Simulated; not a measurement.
# ZrN, PBE: a self-consistent calculation at fixed positions

Program: an electronic-structure code (development build), plane waves with its own PAW datasets. The cell matches entry 1539488 of the Crystallography Open Database, at 0.971 times its volume per atom.

## Input

Lengths are in Å, energies in eV and positions fractional. Keys for the starting density, mixing and convergence are left out.

```yaml
crystal:
  lattice:
    - [0.0, 2.277184, 2.277184]
    - [2.277184, 0.0, 2.277184]
    - [2.277184, 2.277184, 0.0]
  atoms:
    - { symbol: Zr, position: [0.0, 0.0, 0.0] }
    - { symbol: "N", position: [0.5, 0.5, 0.5] }
kpoints:
  mp_grid: { grid: [7, 7, 7], shift: [0.0, 0.0, 0.0] }
magnetization:
  spin_polarized: false
scf:
  occupations: { method: cold, width: 0.2025 }
  lower_state_search: "off"
hamiltonian:
  pseudopotentials: { kind: paw }
  xc: pbe
basis:
  ecutwfc: 420
```

## Result

- Free energy: -4571.2814 eV per cell, -2285.6407 eV per atom (its zero depends on the PAW datasets)
- Energy extrapolated to zero smearing: -4571.2808 eV per cell
- Valence electrons: 17
- k-points at the start of the run: 20
- Spin: not polarised

Electrons near each atom are the smooth valence density's integral over a sphere (radii in Å: Zr 1.40, N 1.02). The spheres may overlap, only waves up to 11 Å⁻¹ are summed, and the values aren't ionic charges.

| Atom | Electrons |
|---|---|
| Zr 1 | 10.41 |
| N 2 | 5.00 |

Long-wave Fourier components of the smooth valence density, as its integral over the cell times exp(-iG·r), in electrons:

| h k l | d, Å | Re | Im |
|---|---|---|---|
| 0 0 1 | 2.630 | 1.97 | 0.00 |
| 0 1 0 | 2.630 | 1.97 | 0.00 |
| 1 0 0 | 2.630 | 1.97 | 0.00 |
| 1 1 1 | 2.630 | 1.97 | 0.00 |
| 0 1 1 | 2.277 | 6.60 | 0.00 |
| 1 0 1 | 2.277 | 6.60 | 0.00 |
| 1 1 0 | 2.277 | 6.60 | 0.00 |
| 0 1 -1 | 1.610 | 3.07 | 0.00 |
| 1 0 -1 | 1.610 | 3.07 | 0.00 |
| 1 1 2 | 1.610 | 3.07 | 0.00 |
| 1 2 1 | 1.610 | 3.07 | 0.00 |
| 1 -1 0 | 1.610 | 3.07 | 0.00 |
| 2 1 1 | 1.610 | 3.07 | 0.00 |
| 0 1 2 | 1.373 | 0.21 | 0.00 |

This state isn't known to be the ground state.
